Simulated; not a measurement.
# Cu4V4Se8, a composed functional: a self-consistent calculation at fixed positions

Program: an electronic-structure code (development build), plane waves with its own PAW datasets. The cell is a known structure type with other elements put in, at an estimated volume. It was generated, and needn't be a real material.

## Input

Lengths are in Å, energies in eV and positions fractional. Keys for the starting density, mixing and convergence are left out.

```yaml
crystal:
  lattice:
    - [6.368763, 0.0, 0.0]
    - [0.0, 7.092252, 0.0]
    - [-0.844083, 0.0, 6.723109]
  atoms:
    - { symbol: Cu, position: [0.07, 0.66155, 0.04945] }
    - { symbol: Cu, position: [0.93, 0.16155, 0.45055] }
    - { symbol: Cu, position: [0.93, 0.33845, 0.95055] }
    - { symbol: Cu, position: [0.07, 0.83845, 0.54945] }
    - { symbol: V, position: [0.30684, 0.04823, 0.19759] }
    - { symbol: V, position: [0.69316, 0.54823, 0.30241] }
    - { symbol: V, position: [0.69316, 0.95177, 0.80241] }
    - { symbol: V, position: [0.30684, 0.45177, 0.69759] }
    - { symbol: Se, position: [0.09977, 0.39107, 0.28075] }
    - { symbol: Se, position: [0.90023, 0.89107, 0.21925] }
    - { symbol: Se, position: [0.90023, 0.60893, 0.71925] }
    - { symbol: Se, position: [0.09977, 0.10893, 0.78075] }
    - { symbol: Se, position: [0.58173, 0.27585, 0.00026] }
    - { symbol: Se, position: [0.41827, 0.77585, 0.49974] }
    - { symbol: Se, position: [0.41827, 0.72415, 0.99974] }
    - { symbol: Se, position: [0.58173, 0.22415, 0.50026] }
kpoints:
  mp_grid: { grid: [3, 3, 3], shift: [0.5, 0.5, 0.0] }
magnetization:
  spin_polarized: false
scf:
  occupations: { method: fermi_dirac, width: 0.0551 }
  lower_state_search: "off"
hamiltonian:
  pseudopotentials: { kind: paw }
  xc:
    exchange: { pbe: { weight: 1.0, kappa: 0.961, mu: 0.1585 } }
    correlation: pbe
basis:
  ecutwfc: 420
```

## Result

- Free energy: -81479.4633 eV per cell, -5092.4665 eV per atom (its zero depends on the PAW datasets)
- Energy extrapolated to zero smearing: -81479.3049 eV per cell
- Valence electrons: 256
- k-points at the start of the run: 10
- Spin: not polarised

Electrons near each atom are the smooth valence density's integral over a sphere (radii in Å: Cu 1.40, V 1.40, Se 1.40). The spheres may overlap, only waves up to 11 Å⁻¹ are summed, and the values aren't ionic charges.

| Atom | Electrons |
|---|---|
| Cu 1 | 18.83 |
| Cu 2 | 18.83 |
| Cu 3 | 18.83 |
| Cu 4 | 18.83 |
| V 5 | 11.63 |
| V 6 | 11.63 |
| V 7 | 11.63 |
| V 8 | 11.63 |
| Se 9 | 15.13 |
| Se 10 | 15.13 |
| Se 11 | 15.13 |
| Se 12 | 15.13 |
| Se 13 | 14.99 |
| Se 14 | 14.99 |
| Se 15 | 14.99 |
| Se 16 | 14.99 |

Long-wave Fourier components of the smooth valence density, as its integral over the cell times exp(-iG·r), in electrons:

| h k l | d, Å | Re | Im |
|---|---|---|---|
| 1 0 0 | 6.319 | 44.5 | 0.00 |
| 0 1 1 | 4.879 | -21.7 | 0.00 |
| 0 1 -1 | 4.879 | -21.7 | 0.00 |
| 1 1 0 | 4.718 | 18.7 | 0.00 |
| 1 -1 0 | 4.718 | -18.7 | 0.00 |
| 1 1 -1 | 4.043 | -14.2 | 0.00 |
| 1 -1 -1 | 4.043 | -14.2 | 0.00 |
| 1 1 1 | 3.703 | -25.6 | 0.00 |
| 1 -1 1 | 3.703 | -25.6 | 0.00 |
| 0 2 0 | 3.546 | -33.1 | 0.00 |
| 0 0 2 | 3.362 | 24.7 | 0.00 |
| 2 0 0 | 3.160 | 49.3 | 0.00 |
| 0 2 1 | 3.137 | 8.36 | 0.00 |
| 0 2 -1 | 3.137 | -8.36 | 0.00 |

This state isn't known to be the ground state.
